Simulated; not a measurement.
# Cu6S8P2, PBE: a self-consistent calculation at fixed positions

Program: an electronic-structure code (development build), plane waves with its own PAW datasets. The cell is strained, with displaced atoms. It was generated, and needn't be a real material.

## Input

Lengths are in Å, energies in eV and positions fractional. Keys for the starting density, mixing and convergence are left out.

```yaml
crystal:
  lattice:
    - [7.398513, 0.019585, 0.050107]
    - [0.017043, 6.55373, -0.03042]
    - [0.041873, -0.029213, 6.141674]
  atoms:
    - { symbol: Cu, position: [0.498416, 0.349802, 0.591399] }
    - { symbol: Cu, position: [0.004857, 0.660892, 0.079706] }
    - { symbol: Cu, position: [0.241839, 0.8119, 0.589138] }
    - { symbol: Cu, position: [0.255023, 0.175686, 0.076696] }
    - { symbol: Cu, position: [0.771893, 0.816786, 0.574848] }
    - { symbol: Cu, position: [0.745276, 0.18523, 0.06816] }
    - { symbol: S, position: [0.222968, 0.180635, 0.720819] }
    - { symbol: S, position: [0.26111, 0.832524, 0.181713] }
    - { symbol: S, position: [0.753587, 0.175671, 0.701937] }
    - { symbol: S, position: [0.722556, 0.843779, 0.200707] }
    - { symbol: S, position: [5.4e-05, 0.326649, 0.253502] }
    - { symbol: S, position: [0.493119, 0.679359, 0.729606] }
    - { symbol: S, position: [0.002558, 0.638782, 0.71685] }
    - { symbol: S, position: [0.508045, 0.370518, 0.214262] }
    - { symbol: P, position: [0.007254, 0.317516, 0.573378] }
    - { symbol: P, position: [0.500662, 0.681242, 0.084548] }
kpoints:
  mp_grid: { grid: [3, 3, 3], shift: [0.5, 0.5, 0.5] }
magnetization:
  spin_polarized: false
scf:
  occupations: { method: fermi_dirac }
  lower_state_search: "off"
hamiltonian:
  pseudopotentials: { kind: paw }
  xc: pbe
basis:
  ecutwfc: 420
```

## Result

- Free energy: -48482.4598 eV per cell, -3030.1537 eV per atom (its zero depends on the PAW datasets)
- Energy extrapolated to zero smearing: -48482.4574 eV per cell
- Valence electrons: 172
- k-points at the start of the run: 14
- Spin: not polarised

Electrons near each atom are the smooth valence density's integral over a sphere (radii in Å: Cu 1.40, S 1.32, P 1.39). The spheres may overlap, only waves up to 11 Å⁻¹ are summed, and the values aren't ionic charges.

| Atom | Electrons |
|---|---|
| Cu 1 | 18.62 |
| Cu 2 | 18.61 |
| Cu 3 | 18.60 |
| Cu 4 | 18.67 |
| Cu 5 | 18.57 |
| Cu 6 | 18.66 |
| S 7 | 5.57 |
| S 8 | 5.49 |
| S 9 | 5.43 |
| S 10 | 5.49 |
| S 11 | 5.63 |
| S 12 | 5.50 |
| S 13 | 5.50 |
| S 14 | 5.45 |
| P 15 | 5.28 |
| P 16 | 5.13 |

Long-wave Fourier components of the smooth valence density, as the integral over the cell of the density times exp(-iG·r), in electrons:

| h k l | d, Å | Re | Im |
|---|---|---|---|
| 1 0 0 | 7.398 | 2.02 | -1.06 |
| 0 1 0 | 6.553 | 4.36 | 0.95 |
| 0 0 1 | 6.141 | 2.02 | 3.20 |
| 1 1 0 | 4.919 | 3.16 | 23.5 |
| 1 -1 0 | 4.893 | 0.11 | -22.9 |
| 1 0 1 | 4.757 | 18.9 | -12.0 |
| 1 0 -1 | 4.694 | 16.7 | 9.35 |
| 0 1 -1 | 4.502 | 13.9 | -21.6 |
| 0 1 1 | 4.460 | -8.78 | -23.6 |
| 1 -1 1 | 3.857 | -14.5 | 5.43 |
| 1 1 1 | 3.843 | -14.7 | 8.01 |
| 1 1 -1 | 3.835 | -10.4 | -11.4 |
| 1 -1 -1 | 3.797 | -17.2 | -8.13 |
| 2 0 0 | 3.699 | -25.9 | -0.04 |

This state isn't known to be the ground state.
